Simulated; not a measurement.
# Au2Mo4, PBE: a self-consistent calculation at fixed positions

Program: an electronic-structure code (development build), plane waves with its own PAW datasets. The cell is a known structure type with other elements put in, then strained and with its atoms displaced. It was generated, and needn't be a real material.

## Input

Lengths are in Å, energies in eV and positions fractional. Keys for the starting density, mixing and convergence are left out.

```yaml
crystal:
  lattice:
    - [-0.008821, 3.623474, 3.59796]
    - [3.619454, 0.003791, 3.585348]
    - [3.597474, 3.588882, 0.02577]
  atoms:
    - { symbol: Au, position: [0.014036, 0.972056, 0.995466] }
    - { symbol: Au, position: [0.251642, 0.23897, 0.280187] }
    - { symbol: Mo, position: [0.627582, 0.628057, 0.652861] }
    - { symbol: Mo, position: [0.151812, 0.605927, 0.599839] }
    - { symbol: Mo, position: [0.599305, 0.611615, 0.136072] }
    - { symbol: Mo, position: [0.599892, 0.148502, 0.639713] }
kpoints:
  mp_grid: { grid: [4, 4, 5], shift: [0.0, 0.5, 0.5] }
magnetization:
  spin_polarized: false
scf:
  occupations: { method: fermi_dirac }
  lower_state_search: "off"
hamiltonian:
  pseudopotentials: { kind: paw }
  xc: pbe
basis:
  ecutwfc: 420
```

## Result

- Free energy: -46118.7866 eV per cell, -7686.4644 eV per atom (its zero depends on the PAW datasets)
- Energy extrapolated to zero smearing: -46118.7142 eV per cell
- Valence electrons: 94
- k-points at the start of the run: 40
- Spin: not polarised

Electrons near each atom are the smooth valence density's integral over a sphere (radii in Å: Au 1.40, Mo 1.40). The spheres may overlap, only waves up to 11 Å⁻¹ are summed, and the values aren't ionic charges.

| Atom | Electrons |
|---|---|
| Au 1 | 17.96 |
| Au 2 | 17.98 |
| Mo 3 | 13.25 |
| Mo 4 | 13.36 |
| Mo 5 | 13.38 |
| Mo 6 | 13.28 |

Long-wave Fourier components of the smooth valence density, as its integral over the cell times exp(-iG·r), in electrons:

| h k l | d, Å | Re | Im |
|---|---|---|---|
| 1 0 0 | 4.177 | -3.26 | -5.03 |
| 1 1 1 | 4.163 | 5.06 | -1.12 |
| 0 1 0 | 4.157 | -1.34 | -0.08 |
| 0 0 1 | 4.123 | -1.97 | 0.45 |
| 0 1 1 | 3.613 | 2.65 | 4.61 |
| 1 0 1 | 3.604 | -1.65 | 2.02 |
| 1 1 0 | 3.579 | 2.26 | 0.65 |
| 1 -1 0 | 2.562 | 20.3 | -2.96 |
| 2 1 1 | 2.553 | 19.7 | 3.43 |
| 1 2 1 | 2.547 | 19.5 | 8.35 |
| 1 1 2 | 2.541 | 19.5 | 0.67 |
| 1 0 -1 | 2.538 | 19.9 | 3.83 |
| 0 1 -1 | 2.526 | 19.4 | 4.13 |
| 2 0 1 | 2.183 | 18.2 | 12.1 |

This state isn't known to be the ground state.
